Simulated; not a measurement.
# Tb4Se3O4, PBEsol: a self-consistent calculation at fixed positions

Program: an electronic-structure code (development build), plane waves with its own PAW datasets. The cell is a known structure type with other elements put in, then strained and with its atoms displaced. It was generated, and needn't be a real material.

## Input

Lengths are in Å, energies in eV and positions fractional. Keys for the starting density, mixing and convergence are left out.

```yaml
crystal:
  lattice:
    - [-8.319699, -0.038725, 0.016628]
    - [-0.018352, -3.9883, -0.025066]
    - [-0.003468, 2.034371, 6.322808]
  atoms:
    - { symbol: Tb, position: [0.9982, 0.999041, 0.003545] }
    - { symbol: Tb, position: [0.500027, 0.006996, 0.03458] }
    - { symbol: Tb, position: [0.769057, 0.674109, 0.362894] }
    - { symbol: Tb, position: [0.240369, 0.672913, 0.370317] }
    - { symbol: Se, position: [0.645887, 0.345809, 0.699868] }
    - { symbol: Se, position: [0.357158, 0.355584, 0.715569] }
    - { symbol: Se, position: [0.00784, 0.304494, 0.625136] }
    - { symbol: O, position: [0.757114, 0.098449, 0.187356] }
    - { symbol: O, position: [0.243174, 0.084379, 0.177417] }
    - { symbol: O, position: [0.996829, 0.583494, 0.164516] }
    - { symbol: O, position: [0.499085, 0.604849, 0.233212] }
kpoints:
  mp_grid: { grid: [2, 5, 3], shift: [0.5, 0.5, 0.0] }
magnetization:
  spin_polarized: false
scf:
  occupations: { method: gaussian, width: 0.0293 }
  lower_state_search: "off"
hamiltonian:
  pseudopotentials: { kind: paw }
  xc: pbesol
basis:
  ecutwfc: 420
```

## Result

- Free energy: -57861.2701 eV per cell, -5260.1155 eV per atom (its zero depends on the PAW datasets)
- Energy extrapolated to zero smearing: -57861.2291 eV per cell
- Valence electrons: 148
- k-points at the start of the run: 15
- Spin: not polarised

Electrons near each atom are the smooth valence density's integral over a sphere (radii in Å: Tb 1.40, Se 1.40, O 0.95). The spheres may overlap, only waves up to 11 Å⁻¹ are summed, and the values aren't ionic charges.

| Atom | Electrons |
|---|---|
| Tb 1 | 16.94 |
| Tb 2 | 16.89 |
| Tb 3 | 16.92 |
| Tb 4 | 16.86 |
| Se 5 | 15.02 |
| Se 6 | 15.03 |
| Se 7 | 14.97 |
| O 8 | 5.64 |
| O 9 | 5.62 |
| O 10 | 5.65 |
| O 11 | 5.60 |

Long-wave Fourier components of the smooth valence density, as its integral over the cell times exp(-iG·r), in electrons:

| h k l | d, Å | Re | Im |
|---|---|---|---|
| 1 0 0 | 8.319 | 0.15 | -0.38 |
| 0 0 1 | 6.310 | 0.89 | -11.3 |
| 1 0 1 | 5.037 | -3.13 | -5.46 |
| 1 0 -1 | 5.018 | -5.57 | 5.25 |
| 2 0 0 | 4.160 | 7.20 | 1.10 |
| 0 1 -1 | 3.817 | -2.78 | 7.32 |
| 0 1 0 | 3.789 | -4.17 | -8.04 |
| 2 0 1 | 3.479 | 36.3 | 19.8 |
| 1 1 -1 | 3.479 | 2.83 | -3.35 |
| 2 0 -1 | 3.466 | 32.5 | -17.0 |
| 1 1 0 | 3.461 | 3.81 | 2.99 |
| 1 -1 1 | 3.459 | 2.77 | 3.24 |
| 1 -1 0 | 3.435 | 3.30 | -1.91 |
| 0 0 2 | 3.155 | -11.6 | -16.2 |

This state isn't known to be the ground state.
